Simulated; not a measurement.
# Sn2H8, a composed functional: a self-consistent calculation at fixed positions

Program: an electronic-structure code (development build), plane waves with its own PAW datasets. The cell matches entry 2104156 of the Crystallography Open Database, at 0.973 times its volume per atom.

## Input

Lengths are in Å, energies in eV and positions fractional. Keys for the starting density, mixing and convergence are left out.

```yaml
crystal:
  lattice:
    - [0.0, 4.50603, 0.0]
    - [4.396754, -2.253015, 0.0]
    - [-0.151795, 2.253015, -7.56809]
  atoms:
    - { symbol: Sn, position: [0.9258, 0.75, 0.75] }
    - { symbol: Sn, position: [0.0742, 0.25, 0.25] }
    - { symbol: H, position: [0.9698, 0.4509, 0.8035] }
    - { symbol: H, position: [0.3224, 0.0491, 0.6965] }
    - { symbol: H, position: [0.0302, 0.5491, 0.1965] }
    - { symbol: H, position: [0.6776, 0.9509, 0.3035] }
    - { symbol: H, position: [0.7493, 0.6467, 0.5765] }
    - { symbol: H, position: [0.6791, 0.8533, 0.9235] }
    - { symbol: H, position: [0.2507, 0.3533, 0.4235] }
    - { symbol: H, position: [0.3209, 0.1467, 0.0765] }
kpoints:
  mp_grid: { grid: [5, 4, 3], shift: [0.5, 0.0, 0.5] }
magnetization:
  spin_polarized: false
scf:
  occupations: { method: fermi_dirac, width: 0.0403 }
  lower_state_search: "off"
hamiltonian:
  pseudopotentials: { kind: paw }
  xc:
    exchange: { pbe: { weight: 1.0, kappa: 0.614, mu: 0.127 } }
    correlation: { pbe: { weight: 1.0, beta: 0.0533 } }
basis:
  ecutwfc: 420
```

## Result

- Free energy: -12016.7562 eV per cell, -1201.6756 eV per atom (its zero depends on the PAW datasets)
- Energy extrapolated to zero smearing: -12016.7562 eV per cell
- Valence electrons: 36
- k-points at the start of the run: 31
- Spin: not polarised

Electrons near each atom are the smooth valence density's integral over a sphere (radii in Å: Sn 1.40, H 0.66). The spheres may overlap, only waves up to 11 Å⁻¹ are summed, and the values aren't ionic charges.

| Atom | Electrons |
|---|---|
| Sn 1 | 12.68 |
| Sn 2 | 12.68 |
| H 3 | 0.65 |
| H 4 | 0.65 |
| H 5 | 0.65 |
| H 6 | 0.65 |
| H 7 | 0.66 |
| H 8 | 0.66 |
| H 9 | 0.66 |
| H 10 | 0.66 |

Long-wave Fourier components of the smooth valence density, as its integral over the cell times exp(-iG·r), in electrons:

| h k l | d, Å | Re | Im |
|---|---|---|---|
| 1 0 0 | 3.885 | 17.7 | 0.00 |
| 1 -1 1 | 3.885 | 17.7 | 0.00 |
| 1 0 1 | 3.868 | -8.97 | 0.00 |
| 1 -1 0 | 3.868 | 8.97 | 0.00 |
| 0 1 -1 | 3.835 | 20.4 | 0.00 |
| 0 0 2 | 3.784 | -20.0 | 0.00 |
| 0 1 1 | 3.768 | -18.9 | 0.00 |
| 1 0 -1 | 3.153 | 8.05 | 0.00 |
| 1 -1 2 | 3.153 | -8.05 | 0.00 |
| 1 0 2 | 3.125 | -16.9 | 0.00 |
| 1 -1 -1 | 3.125 | -16.9 | 0.00 |
| 1 1 0 | 2.432 | -9.93 | 0.00 |
| 1 -2 1 | 2.432 | 9.93 | 0.00 |
| 1 0 -2 | 2.427 | -11.9 | 0.00 |

This state isn't known to be the ground state.
